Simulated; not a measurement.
# O4CaGeLi2, PBEsol with spin-orbit coupling: a self-consistent calculation at fixed positions

Program: an electronic-structure code (development build), plane waves with its own PAW datasets. The cell is strained, with displaced atoms. It was generated, and needn't be a real material.

## Input

Lengths are in Å, energies in eV and positions fractional. Keys for the starting density, mixing and convergence are left out.

```yaml
crystal:
  lattice:
    - [-2.548725, 2.546113, 3.268869]
    - [2.540097, -2.542856, 3.259604]
    - [2.552176, 2.546306, -3.26633]
  atoms:
    - { symbol: O, position: [0.307343, 0.354894, 0.388792] }
    - { symbol: O, position: [0.640744, 0.032434, 0.997822] }
    - { symbol: O, position: [0.964575, 0.966276, 0.633444] }
    - { symbol: O, position: [0.052938, 0.643954, 0.988128] }
    - { symbol: Ca, position: [0.490064, 0.514109, 0.02786] }
    - { symbol: Ge, position: [0.993527, 0.002493, 0.003199] }
    - { symbol: Li, position: [0.750912, 0.236107, 0.4799] }
    - { symbol: Li, position: [0.24801, 0.777956, 0.529559] }
kpoints:
  mp_grid: { grid: [5, 5, 5], shift: [0.0, 0.0, 0.5] }
magnetization:
  noncollinear: true
  spin_orbit: true
scf:
  occupations: { method: fermi_dirac }
hamiltonian:
  pseudopotentials: { kind: paw_fr }
  xc: pbesol
basis:
  ecutwfc: 420
```

## Result

- Free energy: -8704.3687 eV per cell, -1088.0461 eV per atom (its zero depends on the PAW datasets)
- Energy extrapolated to zero smearing: -8704.3687 eV per cell
- Valence electrons: 54
- k-points at the start of the run: 63
- Spin: spinor wavefunctions, with every site's spin moment under 0.01 μB

Electrons near each atom are the smooth valence density's integral over a sphere (radii in Å: O 0.95, Ca 1.40, Ge 1.40, Li 1.40). The spheres may overlap, only waves up to 11 Å⁻¹ are summed, and the values aren't ionic charges.

| Atom | Electrons |
|---|---|
| O 1 | 5.81 |
| O 2 | 5.80 |
| O 3 | 5.85 |
| O 4 | 5.75 |
| Ca 5 | 8.55 |
| Ge 6 | 15.83 |
| Li 7 | 3.77 |
| Li 8 | 4.06 |

Long-wave Fourier components of the smooth valence density, as the integral over the cell of the density times exp(-iG·r), in electrons:

| h k l | d, Å | Re | Im |
|---|---|---|---|
| 1 0 -1 | 4.020 | 6.96 | -0.96 |
| 1 0 0 | 4.017 | 8.92 | -1.43 |
| 0 1 -1 | 4.013 | 8.82 | -0.77 |
| 0 1 0 | 4.010 | 8.34 | 0.44 |
| 0 0 1 | 3.603 | 15.5 | -0.25 |
| 1 -1 0 | 3.598 | 14.3 | 3.36 |
| 1 1 -1 | 3.264 | 6.37 | 0.95 |
| 1 -1 1 | 2.546 | 5.69 | -0.09 |
| 1 -1 -1 | 2.546 | 3.52 | 1.68 |
| 2 0 -1 | 2.421 | 17.6 | -11.5 |
| 1 1 -2 | 2.421 | 14.6 | 15.1 |
| 1 1 0 | 2.418 | 14.8 | 11.9 |
| 0 2 -1 | 2.415 | 15.8 | -12.6 |
| 1 0 -2 | 2.153 | 1.58 | 4.02 |

This state isn't known to be the ground state.
